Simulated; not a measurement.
# H4, BLYP: a self-consistent calculation at fixed positions

Program: an electronic-structure code (development build), plane waves with its own PAW datasets. The cell is strained, with displaced atoms. It was generated, and needn't be a real material.

## Input

Lengths are in Å, energies in eV and positions fractional. Keys for the starting density, mixing and convergence are left out.

```yaml
crystal:
  lattice:
    - [5.03395, 0.02551, -0.143802]
    - [0.02551, 5.230284, -0.026559]
    - [-0.143802, -0.026559, 5.197044]
  atoms:
    - { symbol: H, position: [0.961945, 0.012353, 0.981952] }
    - { symbol: H, position: [0.503924, 0.989852, 0.509715] }
    - { symbol: H, position: [0.50765, 0.481481, 0.006765] }
    - { symbol: H, position: [0.037247, 0.419874, 0.423936] }
kpoints:
  mp_grid: { grid: [4, 4, 4], shift: [0.5, 0.5, 0.0] }
magnetization:
  spin_polarized: false
scf:
  occupations: { method: fermi_dirac, width: 0.0149 }
  lower_state_search: "off"
hamiltonian:
  pseudopotentials: { kind: paw }
  xc: blyp
basis:
  ecutwfc: 420
```

## Result

- Free energy: -51.5804 eV per cell, -12.8951 eV per atom (its zero depends on the PAW datasets)
- Energy extrapolated to zero smearing: -51.5782 eV per cell
- Valence electrons: 4
- k-points at the start of the run: 32
- Spin: not polarised

Electrons near each atom are the smooth valence density's integral over a sphere (radii in Å: H 0.66). The spheres may overlap, only waves up to 11 Å⁻¹ are summed, and the values aren't ionic charges.

| Atom | Electrons |
|---|---|
| H 1 | 0.40 |
| H 2 | 0.40 |
| H 3 | 0.40 |
| H 4 | 0.40 |

Long-wave Fourier components of the smooth valence density, as its integral over the cell times exp(-iG·r), in electrons:

| h k l | d, Å | Re | Im |
|---|---|---|---|
| 0 1 0 | 5.230 | 0.11 | -0.51 |
| 0 0 1 | 5.191 | 0.09 | -0.27 |
| 1 0 0 | 5.028 | -0.05 | 0.07 |
| 1 0 -1 | 3.717 | 0.17 | 0.56 |
| 0 1 -1 | 3.702 | 0.00 | -0.31 |
| 0 1 1 | 3.666 | -0.31 | 0.53 |
| 1 1 0 | 3.642 | 0.01 | -0.05 |
| 1 -1 0 | 3.607 | 0.13 | 0.60 |
| 1 0 1 | 3.514 | -0.03 | 0.07 |
| 1 1 -1 | 3.050 | 2.10 | 0.03 |
| 1 -1 -1 | 3.010 | 1.70 | -0.44 |
| 1 1 1 | 2.917 | 1.84 | 0.47 |
| 1 -1 1 | 2.917 | 1.91 | -0.10 |
| 0 2 0 | 2.615 | 1.52 | 0.46 |

This state isn't known to be the ground state.
